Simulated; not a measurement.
# TiGaCo2, PBE0: a self-consistent calculation at fixed positions

Program: an electronic-structure code (development build), plane waves with its own PAW datasets. The cell is strained, with displaced atoms. It was generated, and needn't be a real material.

## Input

Lengths are in Å, energies in eV and positions fractional. Keys for the starting density, mixing and convergence are left out.

```yaml
crystal:
  lattice:
    - [0.04038, 2.883417, 2.895044]
    - [2.965845, 0.046267, 2.889158]
    - [2.974289, 2.885975, 0.037823]
  atoms:
    - { symbol: Ti, position: [0.498064, 0.520676, 0.484839], spin: 1.0 }
    - { symbol: Ga, position: [0.989248, 0.005425, 0.002289], spin: 0.0 }
    - { symbol: Co, position: [0.238936, 0.248101, 0.252981], spin: 3.0 }
    - { symbol: Co, position: [0.754594, 0.756894, 0.737628], spin: 3.0 }
kpoints:
  mp_grid: { grid: [5, 5, 5], shift: [0, 0, 0] }
magnetization:
  spin_polarized: true
scf:
  occupations: { method: fermi_dirac }
hamiltonian:
  pseudopotentials: { kind: paw }
  xc: pbe0
basis:
  ecutwfc: 420
```

## Result

- Free energy: -16533.1282 eV per cell, -4133.2820 eV per atom (its zero depends on the PAW datasets)
- Energy extrapolated to zero smearing: -16533.1207 eV per cell
- Valence electrons: 59
- k-points at the start of the run: 63
- Spin: collinear
- Total spin moment of the cell: about 1.2 μB

Electrons near each atom are the smooth valence density's integral over a sphere (radii in Å: Ti 1.40, Ga 1.40, Co 1.39). The spheres may overlap, only waves up to 11 Å⁻¹ are summed, and the values aren't ionic charges. The spin moments are the program's own, from other spheres that don't overlap.

| Atom | Electrons | Spin moment, μB |
|---|---|---|
| Ti 1 | 11.22 | -0.66 |
| Ga 2 | 12.57 | -0.04 |
| Co 3 | 17.03 | 1.25 |
| Co 4 | 17.03 | 1.26 |

Long-wave Fourier components of the smooth valence density, as the integral over the cell of the density times exp(-iG·r), in electrons:

| h k l | d, Å | Re | Im |
|---|---|---|---|
| 1 1 1 | 3.390 | 0.98 | 0.34 |
| 0 0 1 | 3.331 | 0.51 | -0.93 |
| 1 0 0 | 3.328 | 3.08 | 0.58 |
| 0 1 0 | 3.318 | 2.59 | 0.69 |
| 0 1 1 | 2.949 | -8.93 | -1.04 |
| 1 1 0 | 2.873 | -8.84 | -0.65 |
| 1 0 1 | 2.861 | -8.86 | 0.00 |
| 1 1 2 | 2.071 | 31.7 | 1.65 |
| 1 2 1 | 2.069 | 31.7 | -0.49 |
| 1 0 -1 | 2.047 | 31.3 | -0.01 |
| 2 1 1 | 2.043 | 31.3 | 1.62 |
| 1 -1 0 | 2.037 | 31.2 | 2.09 |
| 0 1 -1 | 2.012 | 30.7 | -2.07 |
| 1 2 2 | 1.786 | 2.40 | 0.05 |

This state isn't known to be the ground state.
